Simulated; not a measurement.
# Nb3CsO10Sr2, a composed functional +U: a self-consistent calculation at fixed positions

Program: an electronic-structure code (development build), plane waves with its own PAW datasets. The cell is strained, with displaced atoms. It was generated, and needn't be a real material.

## Input

Lengths are in Å, energies in eV and positions fractional. Keys for the starting density, mixing and convergence are left out.

```yaml
crystal:
  lattice:
    - [3.95938131, 0.00238597, 0.04220726]
    - [0.00238597, 4.01086384, -0.03457579]
    - [0.16648739, -0.13638487, 15.22784538]
  atoms:
    - { symbol: Nb, position: [0.00194902, 0.99493023, 0.28159971], spin: 1.0 }
    - { symbol: Nb, position: [0.98492644, 0.97921542, 0.71883568], spin: 1.0 }
    - { symbol: Cs, position: [0.49120874, 0.50060677, 0.49998994] }
    - { symbol: Nb, position: [0.00676601, 0.02868305, 0.9888811], spin: 1.0 }
    - { symbol: O, position: [0.01855311, 0.97544516, 0.13270288] }
    - { symbol: O, position: [0.02264763, 0.99584823, 0.87192931] }
    - { symbol: O, position: [0.00365776, 0.51208758, 0.00613573] }
    - { symbol: O, position: [0.50164979, 0.00159486, 0.99899137] }
    - { symbol: Sr, position: [0.48656678, 0.48798748, 0.14726563] }
    - { symbol: Sr, position: [0.49982105, 0.49605746, 0.8541024] }
    - { symbol: O, position: [0.98364033, 0.00340687, 0.3983167] }
    - { symbol: O, position: [0.98728016, 0.01985723, 0.61191753] }
    - { symbol: O, position: [0.00938955, 0.50504777, 0.25117283] }
    - { symbol: O, position: [0.5064084, 0.98585924, 0.25936503] }
    - { symbol: O, position: [0.03115183, 0.5280979, 0.74562773] }
    - { symbol: O, position: [0.52520311, 0.00517569, 0.7384342] }
kpoints:
  mp_grid: { grid: [5, 5, 2], shift: [0.5, 0.5, 0.0] }
magnetization:
  spin_polarized: true
scf:
  occupations: { method: fermi_dirac }
hamiltonian:
  pseudopotentials: { kind: paw }
  xc: { exchange: { rpbe: 0.81, slater: 0.19 }, correlation: pbe }
  hubbard:
    projectors: all-electron-ortho-atomic
    sites: [{ species: Nb, l: d, u_eff: 1.58 }]
basis:
  ecutwfc: 420
```

## Result

- Free energy: -31928.4915 eV per cell, -1995.5307 eV per atom (its zero depends on the PAW datasets)
- Energy extrapolated to zero smearing: -31928.4901 eV per cell
- Valence electrons: 128
- k-points at the start of the run: 26
- Spin: collinear, with every site's spin moment under 0.01 μB

Electrons near each atom are the smooth valence density's integral over a sphere (radii in Å: Nb 1.40, Cs 1.40, O 0.95, Sr 1.40). The spheres may overlap, only waves up to 11 Å⁻¹ are summed, and the values aren't ionic charges.

| Atom | Electrons |
|---|---|
| Nb 1 | 12.07 |
| Nb 2 | 12.93 |
| Cs 3 | 6.70 |
| Nb 4 | 12.25 |
| O 5 | 5.65 |
| O 6 | 5.84 |
| O 7 | 5.74 |
| O 8 | 5.77 |
| Sr 9 | 8.07 |
| Sr 10 | 8.06 |
| O 11 | 5.73 |
| O 12 | 5.89 |
| O 13 | 5.75 |
| O 14 | 5.77 |
| O 15 | 5.79 |
| O 16 | 5.81 |

Long-wave Fourier components of the smooth valence density, as its integral over the cell times exp(-iG·r), in electrons:

| h k l | d, Å | Re | Im |
|---|---|---|---|
| 0 0 1 | 15.223 | 20.4 | 0.71 |
| 0 0 2 | 7.612 | -16.7 | 0.66 |
| 0 0 3 | 5.074 | 11.0 | 1.45 |
| 0 1 0 | 4.010 | 29.2 | 1.16 |
| 1 0 0 | 3.959 | 29.1 | -1.18 |
| 0 1 -1 | 3.895 | 0.86 | -1.67 |
| 0 1 1 | 3.861 | 0.41 | 0.40 |
| 1 0 1 | 3.852 | 0.65 | -1.86 |
| 1 0 -1 | 3.811 | 2.71 | -2.75 |
| 0 0 4 | 3.806 | 24.6 | 4.27 |
| 0 1 -2 | 3.574 | -6.44 | -5.20 |
| 1 0 2 | 3.544 | -6.12 | -0.12 |
| 0 1 2 | 3.523 | -5.68 | -2.06 |
| 1 0 -2 | 3.481 | -5.93 | -0.91 |

This state isn't known to be the ground state.
